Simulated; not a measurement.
# EuP, r2SCAN: a self-consistent calculation at fixed positions

Program: an electronic-structure code (development build), plane waves with its own PAW datasets. The cell is a known structure type with other elements put in, at an estimated volume. It was generated, and needn't be a real material.

## Input

Lengths are in Å, energies in eV and positions fractional. Keys for the starting density, mixing and convergence are left out.

```yaml
crystal:
  lattice:
    - [0.0, 2.85260026, 2.85260026]
    - [2.85260026, 0.0, 2.85260026]
    - [2.85260026, 2.85260026, 0.0]
  atoms:
    - { symbol: Eu, position: [0.0, 0.0, 0.0], spin: 6.0 }
    - { symbol: P, position: [0.5, 0.5, 0.5] }
kpoints:
  mp_grid: { grid: [6, 6, 6], shift: [0.0, 0.0, 0.0] }
magnetization:
  spin_polarized: true
scf:
  occupations: { method: fermi_dirac, width: 0.0135 }
hamiltonian:
  pseudopotentials: { kind: paw }
  xc: r2scan
basis:
  ecutwfc: 500
```

## Result

- Free energy: -9541.8327 eV per cell, -4770.9163 eV per atom (its zero depends on the PAW datasets)
- Energy extrapolated to zero smearing: -9541.8319 eV per cell
- Valence electrons: 22
- k-points at the start of the run: 112 (the crystal's symmetry wasn't imposed)
- Spin: collinear
- Total spin moment of the cell: about 6.3 μB

Electrons near each atom are the smooth valence density's integral over a sphere (radii in Å: Eu 1.40, P 1.39). The spheres may overlap, only waves up to 11 Å⁻¹ are summed, and the values aren't ionic charges. The spin moments are the program's own, from other spheres that don't overlap.

| Atom | Electrons | Spin moment, μB |
|---|---|---|
| Eu 1 | 14.82 | 6.40 |
| P 2 | 4.61 | -0.20 |

Long-wave Fourier components of the smooth valence density, as its integral over the cell times exp(-iG·r), in electrons:

| h k l | d, Å | Re | Im |
|---|---|---|---|
| 0 0 1 | 3.294 | 8.20 | 0.00 |
| 0 1 0 | 3.294 | 8.20 | 0.00 |
| 1 0 0 | 3.294 | 8.20 | 0.00 |
| 1 1 1 | 3.294 | 8.20 | 0.00 |
| 0 1 1 | 2.853 | 10.9 | 0.00 |
| 1 0 1 | 2.853 | 10.9 | 0.00 |
| 1 1 0 | 2.853 | 10.9 | 0.00 |
| 1 -1 0 | 2.017 | 6.30 | 0.00 |
| 0 1 -1 | 2.017 | 6.30 | 0.00 |
| 1 0 -1 | 2.017 | 6.30 | 0.00 |
| 1 1 2 | 2.017 | 6.30 | 0.00 |
| 1 2 1 | 2.017 | 6.30 | 0.00 |
| 2 1 1 | 2.017 | 6.30 | 0.00 |
| 1 -1 1 | 1.720 | 4.57 | 0.00 |

This state isn't known to be the ground state.
